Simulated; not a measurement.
# CdTe, HSE06 with spin-orbit coupling: a self-consistent calculation at fixed positions

Program: an electronic-structure code (development build), plane waves with its own PAW datasets. The cell is a known structure type with other elements put in, at an estimated volume. It was generated, and needn't be a real material.

## Input

Lengths are in Å, energies in eV and positions fractional. Keys for the starting density, mixing and convergence are left out.

```yaml
crystal:
  lattice:
    - [0.0, 3.215949, 3.215949]
    - [3.215949, 0.0, 3.215949]
    - [3.215949, 3.215949, 0.0]
  atoms:
    - { symbol: Cd, position: [0.0, 0.0, 0.0] }
    - { symbol: Te, position: [0.5, 0.5, 0.5] }
kpoints:
  mp_grid: { grid: [3, 3, 3], shift: [0, 0, 0] }
magnetization:
  noncollinear: true
  spin_orbit: true
scf:
  occupations: { method: gaussian, width: 0.1495 }
hamiltonian:
  pseudopotentials: { kind: paw_fr }
  xc: hse06
basis:
  ecutwfc: 420
```

## Result

The hybrid ran on the mesh above. Its free energy and density were then corrected to a 5×5×5 mesh, by adding the change that a PBE run showed between the two meshes.

- Free energy: -15239.9935 eV per cell, -7619.9967 eV per atom (its zero depends on the PAW datasets)
- Valence electrons: 36
- k-points at the start of the run: 4
- Spin: spinor wavefunctions, with every site's spin moment under 0.01 μB

Electrons near each atom are the smooth valence density's integral over a sphere (radii in Å: Cd 1.40, Te 1.40). The spheres may overlap, only waves up to 11 Å⁻¹ are summed, and the values aren't ionic charges.

| Atom | Electrons |
|---|---|
| Cd 1 | 18.40 |
| Te 2 | 14.08 |

Long-wave Fourier components of the smooth valence density, as its integral over the cell times exp(-iG·r), in electrons:

| h k l | d, Å | Re | Im |
|---|---|---|---|
| 0 1 0 | 3.713 | 4.01 | 0.00 |
| 1 0 0 | 3.713 | 4.01 | 0.00 |
| 0 0 1 | 3.713 | 4.01 | 0.00 |
| 1 1 1 | 3.713 | 4.01 | 0.00 |
| 0 1 1 | 3.216 | 23.9 | 0.00 |
| 1 0 1 | 3.216 | 23.9 | 0.00 |
| 1 1 0 | 3.216 | 23.9 | 0.00 |
| 0 1 -1 | 2.274 | 17.7 | 0.00 |
| 1 0 -1 | 2.274 | 17.7 | 0.00 |
| 1 -1 0 | 2.274 | 17.7 | 0.00 |
| 1 1 2 | 2.274 | 17.7 | 0.00 |
| 1 2 1 | 2.274 | 17.7 | 0.00 |
| 2 1 1 | 2.274 | 17.7 | 0.00 |
| 0 2 1 | 1.939 | 3.29 | 0.00 |

This state isn't known to be the ground state.
